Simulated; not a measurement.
# BOC2SAsH4, PBE: a self-consistent calculation at fixed positions

Program: an electronic-structure code (development build), plane waves with its own PAW datasets. The system is an isolated atom, molecule or cluster in a periodic box.

## Input

Lengths are in Å, energies in eV and positions fractional. Keys for the starting density, mixing and convergence are left out.

```yaml
crystal:
  lattice:
    - [12.839624, 0.0, 0.0]
    - [0.0, 12.63782, 0.0]
    - [0.0, 0.0, 14.910294]
  atoms:
    - { symbol: B, position: [0.476176259, 0.498403416, 0.394698165] }
    - { symbol: O, position: [0.404315999, 0.514100009, 0.472543648] }
    - { symbol: C, position: [0.449161063, 0.466149245, 0.548205515] }
    - { symbol: C, position: [0.52828314, 0.540560114, 0.596420029] }
    - { symbol: S, position: [0.601506653, 0.576438828, 0.384841646] }
    - { symbol: As, position: [0.613198292, 0.607021738, 0.530806833] }
    - { symbol: H, position: [0.448829134, 0.443546997, 0.333084535] }
    - { symbol: H, position: [0.487579926, 0.392978262, 0.532227124] }
    - { symbol: H, position: [0.386801708, 0.449308733, 0.593708491] }
    - { symbol: H, position: [0.530579545, 0.547929098, 0.666915465] }
kpoints:
  mp_grid: { grid: [1, 1, 1], shift: [0.0, 0.0, 0.0] }
magnetization:
  spin_polarized: false
scf:
  occupations: { method: gaussian, width: 0.0752 }
  lower_state_search: "off"
hamiltonian:
  pseudopotentials: { kind: paw }
  xc: pbe
basis:
  ecutwfc: 420
```

## Result

- Free energy: -7044.9877 eV per cell, -704.4988 eV per atom (its zero depends on the PAW datasets)
- Energy extrapolated to zero smearing: -7044.9877 eV per cell
- Valence electrons: 42
- k-points at the start of the run: 1
- Spin: not polarised

Electrons near each atom are the smooth valence density's integral over a sphere (radii in Å: B 1.15, O 0.95, C 1.06, S 1.32, As 1.40, H 0.66). The spheres may overlap, only waves up to 11 Å⁻¹ are summed, and the values aren't ionic charges.

| Atom | Electrons |
|---|---|
| B 1 | 3.37 |
| O 2 | 5.91 |
| C 3 | 4.82 |
| C 4 | 4.43 |
| S 5 | 5.44 |
| As 6 | 14.59 |
| H 7 | 0.78 |
| H 8 | 0.91 |
| H 9 | 0.91 |
| H 10 | 0.90 |

Long-wave Fourier components of the smooth valence density, as its integral over the cell times exp(-iG·r), in electrons:

| h k l | d, Å | Re | Im |
|---|---|---|---|
| 0 0 1 | 14.910 | -36.6 | 0.25 |
| 1 0 0 | 12.840 | -34.4 | 7.80 |
| 0 1 0 | 12.638 | -36.2 | 11.5 |
| 1 0 1 | 9.729 | 29.2 | -7.21 |
| 1 0 -1 | 9.729 | 30.3 | -6.40 |
| 0 1 1 | 9.641 | 31.0 | -10.4 |
| 0 1 -1 | 9.641 | 32.0 | -10.4 |
| 1 1 0 | 9.007 | 22.1 | -13.7 |
| 1 -1 0 | 9.007 | 37.7 | 3.33 |
| 1 1 1 | 7.709 | -17.9 | 11.9 |
| 1 1 -1 | 7.709 | -19.7 | 12.2 |
| 1 -1 1 | 7.709 | -32.8 | -2.63 |
| 1 -1 -1 | 7.709 | -32.7 | -3.87 |
| 0 0 2 | 7.455 | 24.1 | -2.29 |

This state isn't known to be the ground state.
